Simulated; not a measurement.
# Ag2Ho2, PBE: a self-consistent calculation at fixed positions

Program: an electronic-structure code (development build), plane waves with its own PAW datasets. The cell is a known structure type with other elements put in, at an estimated volume. It was generated, and needn't be a real material.

## Input

Lengths are in Å, energies in eV and positions fractional. Keys for the starting density, mixing and convergence are left out.

```yaml
crystal:
  lattice:
    - [3.63292735, 3.63292735, 0.0]
    - [3.63292735, -3.63292735, 0.0]
    - [0.0, 0.0, 3.63292735]
  atoms:
    - { symbol: Ag, position: [0.0, 0.0, 0.0] }
    - { symbol: Ag, position: [0.5, 0.5, 0.0] }
    - { symbol: Ho, position: [0.0, 0.5, 0.5], spin: 4.0 }
    - { symbol: Ho, position: [0.5, 0.0, 0.5], spin: -4.0 }
kpoints:
  mp_grid: { grid: [4, 4, 5], shift: [0.5, 0.5, 0.0] }
magnetization:
  spin_polarized: true
scf:
  occupations: { method: fermi_dirac }
hamiltonian:
  pseudopotentials: { kind: paw }
  xc: pbe
basis:
  ecutwfc: 420
```

## Result

- Free energy: -37821.2052 eV per cell, -9455.3013 eV per atom (its zero depends on the PAW datasets)
- Energy extrapolated to zero smearing: -37821.0782 eV per cell
- Valence electrons: 80
- k-points at the start of the run: 40 (the crystal's symmetry wasn't imposed)
- Spin: collinear
- Total spin moment of the cell: about 0.0 μB

Electrons near each atom are the smooth valence density's integral over a sphere (radii in Å: Ag 1.40, Ho 1.40). The spheres may overlap, only waves up to 11 Å⁻¹ are summed, and the values aren't ionic charges. The spin moments are the program's own, from other spheres that don't overlap.

| Atom | Electrons | Spin moment, μB |
|---|---|---|
| Ag 1 | 18.14 | 0.00 |
| Ag 2 | 18.14 | 0.00 |
| Ho 3 | 18.83 | 3.56 |
| Ho 4 | 18.83 | -3.56 |

Long-wave Fourier components of the smooth valence density, as its integral over the cell times exp(-iG·r), in electrons:

| h k l | d, Å | Re | Im |
|---|---|---|---|
| 0 0 1 | 3.633 | -1.74 | 0.00 |
| 1 1 0 | 3.633 | -1.74 | 0.00 |
| 1 -1 0 | 3.633 | -1.74 | 0.00 |
| 0 2 0 | 2.569 | 46.2 | 0.00 |
| 1 1 1 | 2.569 | 46.2 | 0.00 |
| 1 1 -1 | 2.569 | 46.2 | 0.00 |
| 1 -1 1 | 2.569 | 46.2 | 0.00 |
| 1 -1 -1 | 2.569 | 46.2 | 0.00 |
| 2 0 0 | 2.569 | 46.2 | 0.00 |
| 0 2 1 | 2.098 | -2.36 | 0.00 |
| 0 2 -1 | 2.098 | -2.36 | 0.00 |
| 2 0 1 | 2.098 | -2.36 | 0.00 |
| 2 0 -1 | 2.098 | -2.36 | 0.00 |
| 0 0 2 | 1.817 | 31.0 | 0.00 |

This state isn't known to be the ground state. An open f shell has many self-consistent states, and a run often ends in a higher one.
